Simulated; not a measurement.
# SeHg, r2SCAN: a self-consistent calculation at fixed positions

Program: an electronic-structure code (development build), plane waves with its own PAW datasets. The cell is a known structure type with other elements put in, at an estimated volume. It was generated, and needn't be a real material.

## Input

Lengths are in Å, energies in eV and positions fractional. Keys for the starting density, mixing and convergence are left out.

```yaml
crystal:
  lattice:
    - [0.0, 2.934102, 2.934102]
    - [2.934102, 0.0, 2.934102]
    - [2.934102, 2.934102, 0.0]
  atoms:
    - { symbol: Se, position: [0.5, 0.5, 0.5] }
    - { symbol: Hg, position: [0.0, 0.0, 0.0] }
kpoints:
  mp_grid: { grid: [5, 5, 5], shift: [0.0, 0.0, 0.0] }
magnetization:
  spin_polarized: false
scf:
  occupations: { method: gaussian, width: 0.1312 }
  lower_state_search: "off"
hamiltonian:
  pseudopotentials: { kind: paw }
  xc: r2scan
basis:
  ecutwfc: 500
```

## Result

- Free energy: -19306.1453 eV per cell, -9653.0727 eV per atom (its zero depends on the PAW datasets)
- Energy extrapolated to zero smearing: -19306.1356 eV per cell
- Valence electrons: 36
- k-points at the start of the run: 10
- Spin: not polarised

Electrons near each atom are the smooth valence density's integral over a sphere (radii in Å: Se 1.40, Hg 1.40). The spheres may overlap, only waves up to 11 Å⁻¹ are summed, and the values aren't ionic charges.

| Atom | Electrons |
|---|---|
| Se 1 | 14.88 |
| Hg 2 | 18.45 |

Long-wave Fourier components of the smooth valence density, as its integral over the cell times exp(-iG·r), in electrons:

| h k l | d, Å | Re | Im |
|---|---|---|---|
| 0 0 1 | 3.388 | 1.98 | 0.00 |
| 0 1 0 | 3.388 | 1.98 | 0.00 |
| 1 0 0 | 3.388 | 1.98 | 0.00 |
| 1 1 1 | 3.388 | 1.98 | 0.00 |
| 0 1 1 | 2.934 | 23.0 | 0.00 |
| 1 0 1 | 2.934 | 23.0 | 0.00 |
| 1 1 0 | 2.934 | 23.0 | 0.00 |
| 0 1 -1 | 2.075 | 16.3 | 0.00 |
| 1 0 -1 | 2.075 | 16.3 | 0.00 |
| 1 1 2 | 2.075 | 16.3 | 0.00 |
| 1 2 1 | 2.075 | 16.3 | 0.00 |
| 1 -1 0 | 2.075 | 16.3 | 0.00 |
| 2 1 1 | 2.075 | 16.3 | 0.00 |
| 0 1 2 | 1.769 | -0.50 | 0.00 |

This state isn't known to be the ground state.
